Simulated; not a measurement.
# Ni8B8Nb8, r2SCAN: a self-consistent calculation at fixed positions

Program: an electronic-structure code (development build), plane waves with its own PAW datasets. The cell is disordered. It was generated, and needn't be a real material.

## Input

Lengths are in Å, energies in eV and positions fractional. Keys for the starting density, mixing and convergence are left out.

```yaml
crystal:
  lattice:
    - [7.05473, -0.002325, 0.530363]
    - [0.162633, 6.668945, -0.83279]
    - [-0.348177, -0.076336, 6.604687]
  atoms:
    - { symbol: Ni, position: [0.581207, 0.838688, 0.391053], spin: 2.0 }
    - { symbol: Ni, position: [0.32454, 0.633152, 0.404023], spin: 2.0 }
    - { symbol: Ni, position: [0.380158, 0.301088, 0.26667], spin: 2.0 }
    - { symbol: Ni, position: [0.807618, 0.628238, 0.523159], spin: 2.0 }
    - { symbol: Ni, position: [0.373783, 0.09517, 0.519386], spin: 2.0 }
    - { symbol: Ni, position: [0.122499, 0.876084, 0.090723], spin: 2.0 }
    - { symbol: Ni, position: [0.810971, 0.861975, 0.910387], spin: 2.0 }
    - { symbol: Ni, position: [0.822553, 0.687606, 0.186895], spin: 2.0 }
    - { symbol: B, position: [0.961083, 0.137641, 0.094153] }
    - { symbol: B, position: [0.822151, 0.336681, 0.593344] }
    - { symbol: B, position: [0.186306, 0.451513, 0.585424] }
    - { symbol: B, position: [0.09797, 0.285562, 0.362582] }
    - { symbol: B, position: [0.101961, 0.600263, 0.205775] }
    - { symbol: B, position: [0.631308, 0.457596, 0.321129] }
    - { symbol: B, position: [0.380229, 0.963364, 0.216314] }
    - { symbol: B, position: [0.007614, 0.168587, 0.721387] }
    - { symbol: Nb, position: [0.098019, 0.82108, 0.669483], spin: 1.0 }
    - { symbol: Nb, position: [0.479959, 0.855817, 0.765618], spin: 1.0 }
    - { symbol: Nb, position: [0.492627, 0.593574, 0.057309], spin: 1.0 }
    - { symbol: Nb, position: [0.289766, 0.220158, 0.893346], spin: 1.0 }
    - { symbol: Nb, position: [0.508216, 0.439738, 0.644189], spin: 1.0 }
    - { symbol: Nb, position: [0.996616, 0.499989, 0.876799], spin: 1.0 }
    - { symbol: Nb, position: [0.705569, 0.226991, 0.909863], spin: 1.0 }
    - { symbol: Nb, position: [0.892822, 0.027213, 0.404148], spin: 1.0 }
kpoints:
  mp_grid: { grid: [3, 3, 3], shift: [0.0, 0.5, 0.5] }
magnetization:
  spin_polarized: true
scf:
  occupations: { method: fermi_dirac }
hamiltonian:
  pseudopotentials: { kind: paw }
  xc: r2scan
basis:
  ecutwfc: 500
```

## Result

- Free energy: -84514.5107 eV per cell, -3521.4379 eV per atom (its zero depends on the PAW datasets)
- Energy extrapolated to zero smearing: -84514.2129 eV per cell
- Valence electrons: 272
- k-points at the start of the run: 14
- Spin: collinear, with every site's spin moment under 0.01 μB

Electrons near each atom are the smooth valence density's integral over a sphere (radii in Å: Ni 1.38, B 1.15, Nb 1.40). The spheres may overlap, only waves up to 11 Å⁻¹ are summed, and the values aren't ionic charges.

| Atom | Electrons |
|---|---|
| Ni 1 | 18.21 |
| Ni 2 | 18.32 |
| Ni 3 | 18.17 |
| Ni 4 | 18.04 |
| Ni 5 | 18.02 |
| Ni 6 | 18.02 |
| Ni 7 | 17.89 |
| Ni 8 | 18.24 |
| B 9 | 2.69 |
| B 10 | 2.88 |
| B 11 | 2.87 |
| B 12 | 2.61 |
| B 13 | 2.67 |
| B 14 | 2.74 |
| B 15 | 2.62 |
| B 16 | 2.90 |
| Nb 17 | 11.48 |
| Nb 18 | 11.49 |
| Nb 19 | 11.51 |
| Nb 20 | 11.50 |
| Nb 21 | 11.72 |
| Nb 22 | 11.59 |
| Nb 23 | 11.42 |
| Nb 24 | 11.49 |

Long-wave Fourier components of the smooth valence density, as the integral over the cell of the density times exp(-iG·r), in electrons:

| h k l | d, Å | Re | Im |
|---|---|---|---|
| 1 0 0 | 7.072 | -17.4 | 1.36 |
| 0 1 0 | 6.659 | 3.13 | 42.7 |
| 0 0 1 | 6.551 | -15.1 | -13.3 |
| 0 1 -1 | 5.026 | -9.00 | -9.35 |
| 1 1 0 | 4.891 | -22.9 | 14.8 |
| 1 0 1 | 4.866 | 21.5 | 18.5 |
| 1 -1 0 | 4.806 | 39.3 | -24.5 |
| 1 0 -1 | 4.748 | 36.4 | 0.65 |
| 0 1 1 | 4.380 | 19.8 | 3.27 |
| 1 -1 1 | 4.107 | 9.86 | -28.5 |
| 1 1 -1 | 4.086 | 8.52 | 13.5 |
| 1 1 1 | 3.771 | 20.8 | 13.9 |
| 1 -1 -1 | 3.678 | 3.77 | 15.5 |
| 2 0 0 | 3.536 | -5.92 | 45.0 |

This state isn't known to be the ground state.
